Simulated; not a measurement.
# Sb3Ta, LDA: a self-consistent calculation at fixed positions

Program: an electronic-structure code (development build), plane waves with its own PAW datasets. The cell is a known structure type with other elements put in, then strained and with its atoms displaced. It was generated, and needn't be a real material.

## Input

Lengths are in Å, energies in eV and positions fractional. Keys for the starting density, mixing and convergence are left out.

```yaml
crystal:
  lattice:
    - [4.659606, 0.100956, 0.164693]
    - [0.100956, 4.827998, -0.07522]
    - [0.164693, -0.07522, 4.768067]
  atoms:
    - { symbol: Sb, position: [0.945227, 0.567497, 0.444678] }
    - { symbol: Sb, position: [0.506322, 0.000889, 0.581632] }
    - { symbol: Sb, position: [0.468073, 0.48963, 0.985619] }
    - { symbol: Ta, position: [0.012328, 0.048273, 0.906745] }
kpoints:
  mp_grid: { grid: [4, 4, 4], shift: [0.5, 0.0, 0.5] }
magnetization:
  spin_polarized: false
scf:
  occupations: { method: fermi_dirac, width: 0.0257 }
  lower_state_search: "off"
hamiltonian:
  pseudopotentials: { kind: paw }
  xc: lda
basis:
  ecutwfc: 420
```

## Result

- Free energy: -28686.9469 eV per cell, -7171.7367 eV per atom (its zero depends on the PAW datasets)
- Energy extrapolated to zero smearing: -28686.9429 eV per cell
- Valence electrons: 58
- k-points at the start of the run: 32
- Spin: not polarised

Electrons near each atom are the smooth valence density's integral over a sphere (radii in Å: Sb 1.40, Ta 1.40). The spheres may overlap, only waves up to 11 Å⁻¹ are summed, and the values aren't ionic charges.

| Atom | Electrons |
|---|---|
| Sb 1 | 13.02 |
| Sb 2 | 13.21 |
| Sb 3 | 13.05 |
| Ta 4 | 10.94 |

Long-wave Fourier components of the smooth valence density, as its integral over the cell times exp(-iG·r), in electrons:

| h k l | d, Å | Re | Im |
|---|---|---|---|
| 0 1 0 | 4.823 | -1.52 | 1.13 |
| 0 0 1 | 4.757 | -1.66 | 8.20 |
| 1 0 0 | 4.648 | -2.70 | 1.31 |
| 1 0 1 | 3.449 | -2.07 | -10.6 |
| 0 1 -1 | 3.445 | -6.75 | -17.3 |
| 1 1 0 | 3.423 | -3.24 | 1.01 |
| 0 1 1 | 3.331 | -1.34 | 4.65 |
| 1 -1 0 | 3.275 | 0.00 | -3.43 |
| 1 0 -1 | 3.213 | -4.91 | -1.16 |
| 1 1 1 | 2.817 | 28.9 | 1.94 |
| 1 -1 1 | 2.794 | 22.9 | 9.34 |
| 1 1 -1 | 2.742 | 26.0 | -3.09 |
| 1 -1 -1 | 2.610 | 26.9 | 5.19 |
| 0 2 0 | 2.411 | 23.2 | -7.32 |

This state isn't known to be the ground state.
